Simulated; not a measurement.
# MoCs2Br6, r2SCAN: a self-consistent calculation at fixed positions

Program: an electronic-structure code (development build), plane waves with its own PAW datasets. The cell is a known structure type with other elements put in, at an estimated volume. It was generated, and needn't be a real material.

## Input

Lengths are in Å, energies in eV and positions fractional. Keys for the starting density, mixing and convergence are left out.

```yaml
crystal:
  lattice:
    - [0.0, 5.65359481, 5.65359481]
    - [5.65359481, 0.0, 5.65359481]
    - [5.65359481, 5.65359481, 0.0]
  atoms:
    - { symbol: Mo, position: [0.0, 0.0, 0.0], spin: 2.0 }
    - { symbol: Cs, position: [0.25, 0.25, 0.25] }
    - { symbol: Cs, position: [0.75, 0.75, 0.75] }
    - { symbol: Br, position: [0.774728319, 0.225271681, 0.225271681] }
    - { symbol: Br, position: [0.225271681, 0.774728319, 0.774728319] }
    - { symbol: Br, position: [0.225271681, 0.774728319, 0.225271681] }
    - { symbol: Br, position: [0.774728319, 0.225271681, 0.774728319] }
    - { symbol: Br, position: [0.225271681, 0.225271681, 0.774728319] }
    - { symbol: Br, position: [0.774728319, 0.774728319, 0.225271681] }
kpoints:
  mp_grid: { grid: [3, 3, 3], shift: [0.0, 0.0, 0.0] }
magnetization:
  spin_polarized: true
scf:
  occupations: { method: fermi_dirac, width: 0.0577 }
hamiltonian:
  pseudopotentials: { kind: paw }
  xc: r2scan
basis:
  ecutwfc: 500
```

## Result

- Free energy: -33108.9617 eV per cell, -3678.7735 eV per atom (its zero depends on the PAW datasets)
- Energy extrapolated to zero smearing: -33108.9537 eV per cell
- Valence electrons: 74
- k-points at the start of the run: 14 (the crystal's symmetry wasn't imposed)
- Spin: collinear
- Total spin moment of the cell: about 2.0 μB

Electrons near each atom are the smooth valence density's integral over a sphere (radii in Å: Mo 1.40, Cs 1.40, Br 1.40). The spheres may overlap, only waves up to 11 Å⁻¹ are summed, and the values aren't ionic charges. The spin moments are the program's own, from other spheres that don't overlap.

| Atom | Electrons | Spin moment, μB |
|---|---|---|
| Mo 1 | 12.38 | 1.49 |
| Cs 2 | 6.66 | 0.00 |
| Cs 3 | 6.66 | 0.00 |
| Br 4 | 6.12 | 0.01 |
| Br 5 | 6.12 | 0.01 |
| Br 6 | 6.12 | 0.01 |
| Br 7 | 6.12 | 0.01 |
| Br 8 | 6.12 | 0.01 |
| Br 9 | 6.12 | 0.01 |

Long-wave Fourier components of the smooth valence density, as its integral over the cell times exp(-iG·r), in electrons:

| h k l | d, Å | Re | Im |
|---|---|---|---|
| 0 1 0 | 6.528 | 17.4 | 0.00 |
| 1 0 0 | 6.528 | 17.4 | 0.00 |
| 0 0 1 | 6.528 | 17.4 | 0.00 |
| 1 1 1 | 6.528 | 17.4 | 0.00 |
| 0 1 1 | 5.654 | 10.4 | 0.00 |
| 1 0 1 | 5.654 | 10.4 | 0.00 |
| 1 1 0 | 5.654 | 10.4 | 0.00 |
| 0 1 -1 | 3.998 | 11.0 | 0.00 |
| 1 0 -1 | 3.998 | 10.9 | 0.00 |
| 1 1 2 | 3.998 | 10.9 | 0.00 |
| 1 2 1 | 3.998 | 11.0 | 0.00 |
| 1 -1 0 | 3.998 | 11.0 | 0.00 |
| 2 1 1 | 3.998 | 10.9 | 0.00 |
| 0 2 1 | 3.409 | 7.49 | 0.00 |

This state isn't known to be the ground state.
